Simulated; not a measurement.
# Nb4O5FK, PBE: a self-consistent calculation at fixed positions

Program: an electronic-structure code (development build), plane waves with its own PAW datasets. The cell is strained, with displaced atoms. It was generated, and needn't be a real material.

## Input

Lengths are in Å, energies in eV and positions fractional. Keys for the starting density, mixing and convergence are left out.

```yaml
crystal:
  lattice:
    - [4.165688, -0.048512, 0.044014]
    - [-0.048512, 4.231939, 0.031006]
    - [0.088738, 0.062511, 8.355421]
  atoms:
    - { symbol: Nb, position: [0.49067, 0.037129, 0.99568] }
    - { symbol: Nb, position: [0.002926, 0.507619, 0.001139] }
    - { symbol: O, position: [0.005109, 0.975294, 0.002526] }
    - { symbol: Nb, position: [0.476435, 0.475167, 0.252521] }
    - { symbol: Nb, position: [0.500092, 0.476872, 0.756154] }
    - { symbol: F, position: [0.478653, 0.508896, 0.501469] }
    - { symbol: O, position: [0.976261, 0.495206, 0.243181] }
    - { symbol: O, position: [0.519949, 0.993853, 0.235649] }
    - { symbol: O, position: [0.981109, 0.474094, 0.733028] }
    - { symbol: O, position: [0.501885, 0.974776, 0.747882] }
    - { symbol: K, position: [0.020842, 0.996564, 0.516312] }
kpoints:
  mp_grid: { grid: [4, 4, 2], shift: [0.5, 0.0, 0.0] }
magnetization:
  spin_polarized: false
scf:
  occupations: { method: fermi_dirac }
  lower_state_search: "off"
hamiltonian:
  pseudopotentials: { kind: paw }
  xc: pbe
basis:
  ecutwfc: 420
```

## Result

- Free energy: -23401.7418 eV per cell, -2127.4311 eV per atom (its zero depends on the PAW datasets)
- Energy extrapolated to zero smearing: -23401.6903 eV per cell
- Valence electrons: 98
- k-points at the start of the run: 16
- Spin: not polarised

Electrons near each atom are the smooth valence density's integral over a sphere (radii in Å: Nb 1.40, O 0.95, F 0.96, K 1.40). The spheres may overlap, only waves up to 11 Å⁻¹ are summed, and the values aren't ionic charges.

| Atom | Electrons |
|---|---|
| Nb 1 | 11.86 |
| Nb 2 | 11.78 |
| O 3 | 5.82 |
| Nb 4 | 11.59 |
| Nb 5 | 11.64 |
| F 6 | 6.76 |
| O 7 | 5.76 |
| O 8 | 5.74 |
| O 9 | 5.71 |
| O 10 | 5.73 |
| K 11 | 7.86 |

Long-wave Fourier components of the smooth valence density, as the integral over the cell of the density times exp(-iG·r), in electrons:

| h k l | d, Å | Re | Im |
|---|---|---|---|
| 0 0 1 | 8.353 | 14.9 | 1.06 |
| 0 1 0 | 4.231 | -12.9 | -3.13 |
| 0 0 2 | 4.177 | -2.67 | -2.90 |
| 1 0 0 | 4.164 | -12.6 | -1.75 |
| 0 1 1 | 3.798 | 4.87 | -0.46 |
| 1 0 1 | 3.759 | 3.32 | 0.80 |
| 0 1 -1 | 3.751 | 4.80 | -2.04 |
| 1 0 -1 | 3.695 | 4.11 | 0.72 |
| 1 -1 0 | 3.003 | -2.67 | -2.64 |
| 0 1 2 | 2.995 | 16.7 | 0.89 |
| 1 0 2 | 2.981 | 17.1 | -5.57 |
| 0 1 -2 | 2.950 | 16.1 | 2.74 |
| 1 1 0 | 2.934 | -2.78 | 2.74 |
| 1 0 -2 | 2.918 | 16.4 | -0.23 |

This state isn't known to be the ground state.
